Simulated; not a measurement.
# Pt4Y2, r2SCAN: a self-consistent calculation at fixed positions

Program: an electronic-structure code (development build), plane waves with its own PAW datasets. The cell is a crystal's, with a point defect. It was generated, and needn't be a real material.

## Input

Lengths are in Å, energies in eV and positions fractional. Keys for the starting density, mixing and convergence are left out.

```yaml
crystal:
  lattice:
    - [0.016091, 3.851821, 3.792675]
    - [3.786937, 0.024661, 3.784105]
    - [3.733972, 3.790286, 0.077626]
  atoms:
    - { symbol: Pt, position: [0.636051, 0.640212, 0.606747] }
    - { symbol: "Y", position: [0.116895, 0.647161, 0.614733] }
    - { symbol: Pt, position: [0.687637, 0.60638, 0.118527] }
    - { symbol: Pt, position: [0.64403, 0.115309, 0.588442] }
    - { symbol: "Y", position: [0.989057, 0.02107, 0.986064] }
    - { symbol: Pt, position: [0.253964, 0.238657, 0.235433] }
kpoints:
  mp_grid: { grid: [4, 4, 4], shift: [0.5, 0.5, 0.5] }
magnetization:
  spin_polarized: false
scf:
  occupations: { method: fermi_dirac }
  lower_state_search: "off"
hamiltonian:
  pseudopotentials: { kind: paw }
  xc: r2scan
basis:
  ecutwfc: 500
```

## Result

- Free energy: -57871.0328 eV per cell, -9645.1721 eV per atom (its zero depends on the PAW datasets)
- Energy extrapolated to zero smearing: -57870.9869 eV per cell
- Valence electrons: 94
- k-points at the start of the run: 32
- Spin: not polarised

Electrons near each atom are the smooth valence density's integral over a sphere (radii in Å: Pt 1.40, Y 1.40). The spheres may overlap, only waves up to 11 Å⁻¹ are summed, and the values aren't ionic charges.

| Atom | Electrons |
|---|---|
| Pt 1 | 17.29 |
| Y 2 | 9.48 |
| Pt 3 | 17.36 |
| Pt 4 | 17.33 |
| Y 5 | 8.94 |
| Pt 6 | 16.89 |

Long-wave Fourier components of the smooth valence density, as its integral over the cell times exp(-iG·r), in electrons:

| h k l | d, Å | Re | Im |
|---|---|---|---|
| 1 1 1 | 4.399 | -9.64 | -0.39 |
| 1 0 0 | 4.373 | -10.8 | 16.2 |
| 0 1 0 | 4.361 | -5.57 | 1.11 |
| 0 0 1 | 4.279 | -9.46 | -1.86 |
| 1 0 1 | 3.808 | -0.81 | -6.94 |
| 0 1 1 | 3.752 | -12.4 | 3.23 |
| 1 1 0 | 3.748 | -10.8 | -6.73 |
| 2 1 1 | 2.702 | 17.6 | -2.61 |
| 1 -1 0 | 2.686 | 18.2 | -3.58 |
| 1 2 1 | 2.677 | 9.07 | -1.21 |
| 1 1 2 | 2.659 | 8.15 | 7.85 |
| 0 1 -1 | 2.641 | 8.66 | -3.17 |
| 1 0 -1 | 2.627 | 19.0 | -2.03 |
| 2 0 1 | 2.307 | 8.76 | 22.6 |

This state isn't known to be the ground state.
